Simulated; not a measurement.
# Ir2Gd4Ga6, r2SCAN +U: a self-consistent calculation at fixed positions

Program: an electronic-structure code (development build), plane waves with its own PAW datasets. The cell is a known structure type with other elements put in, at an estimated volume. It was generated, and needn't be a real material.

## Input

Lengths are in Å, energies in eV and positions fractional. Keys for the starting density, mixing and convergence are left out.

```yaml
crystal:
  lattice:
    - [5.585114, 0.0, 0.0]
    - [-2.792557, 4.836856, 0.0]
    - [0.0, 0.0, 8.548171]
  atoms:
    - { symbol: Ir, position: [0.0, 0.0, 0.0] }
    - { symbol: Ir, position: [0.0, 0.0, 0.5] }
    - { symbol: Gd, position: [0.66667, 0.33333, 0.55235] }
    - { symbol: Gd, position: [0.33334, 0.66667, 0.05235] }
    - { symbol: Gd, position: [0.66667, 0.33333, 0.94765] }
    - { symbol: Gd, position: [0.33333, 0.66666, 0.44765] }
    - { symbol: Ga, position: [0.3178, 0.1589, 0.25] }
    - { symbol: Ga, position: [0.1589, 0.3178, 0.75] }
    - { symbol: Ga, position: [0.8411, 0.1589, 0.25] }
    - { symbol: Ga, position: [0.6822, 0.8411, 0.75] }
    - { symbol: Ga, position: [0.8411, 0.6822, 0.25] }
    - { symbol: Ga, position: [0.1589, 0.8411, 0.75] }
kpoints:
  mp_grid: { grid: [4, 4, 2], shift: [0.0, 0.0, 0.0] }
magnetization:
  spin_polarized: false
scf:
  occupations: { method: gaussian, width: 0.1834 }
hamiltonian:
  pseudopotentials: { kind: paw }
  xc: r2scan
  hubbard:
    projectors: all-electron-ortho-atomic
    sites:
      - { species: Gd, l: f, u_eff: 2.41 }
      - { species: Ir, l: d, u_eff: 2.25 }
basis:
  ecutwfc: 500
```

## Result

- Free energy: -83996.2431 eV per cell, -6999.6869 eV per atom (its zero depends on the PAW datasets)
- Energy extrapolated to zero smearing: -83996.1659 eV per cell
- Valence electrons: 184
- k-points at the start of the run: 20 (the crystal's symmetry wasn't imposed)
- Spin: not polarised

Electrons near each atom are the smooth valence density's integral over a sphere (radii in Å: Ir 1.40, Gd 1.40, Ga 1.40). The spheres may overlap, only waves up to 11 Å⁻¹ are summed, and the values aren't ionic charges.

| Atom | Electrons |
|---|---|
| Ir 1 | 16.18 |
| Ir 2 | 16.18 |
| Gd 3 | 15.97 |
| Gd 4 | 15.97 |
| Gd 5 | 15.97 |
| Gd 6 | 15.97 |
| Ga 7 | 12.23 |
| Ga 8 | 12.23 |
| Ga 9 | 12.23 |
| Ga 10 | 12.23 |
| Ga 11 | 12.23 |
| Ga 12 | 12.23 |

Eigenvalues of the Hubbard occupation matrices (for one spin):

- Ir 1 5d: 0.74 0.74 0.86 0.86 0.86
- Ir 2 5d: 0.74 0.74 0.86 0.86 0.86
- Gd 3 4f: 0.00 0.00 0.00 0.95 0.96 0.96 0.97
- Gd 4 4f: 0.00 0.00 0.00 0.95 0.96 0.96 0.97
- Gd 5 4f: 0.00 0.00 0.00 0.95 0.96 0.96 0.97
- Gd 6 4f: 0.00 0.00 0.00 0.95 0.96 0.96 0.97

Long-wave Fourier components of the smooth valence density, as its integral over the cell times exp(-iG·r), in electrons:

| h k l | d, Å | Re | Im |
|---|---|---|---|
| 0 1 0 | 4.837 | 14.1 | 0.00 |
| 1 0 0 | 4.837 | 14.1 | 0.00 |
| 1 -1 0 | 4.837 | 14.1 | 0.00 |
| 0 0 2 | 4.274 | 4.65 | 0.00 |
| 0 1 1 | 4.210 | -1.57 | 0.00 |
| 0 1 -1 | 4.210 | 1.57 | 0.00 |
| 1 0 1 | 4.210 | 1.57 | 0.00 |
| 1 0 -1 | 4.210 | -1.57 | 0.00 |
| 1 -1 1 | 4.210 | -1.57 | 0.00 |
| 1 -1 -1 | 4.210 | 1.57 | 0.00 |
| 0 1 2 | 3.203 | -8.84 | 0.00 |
| 0 1 -2 | 3.203 | -8.84 | 0.00 |
| 1 0 2 | 3.203 | -8.84 | 0.00 |
| 1 0 -2 | 3.203 | -8.84 | 0.00 |

This state isn't known to be the ground state.
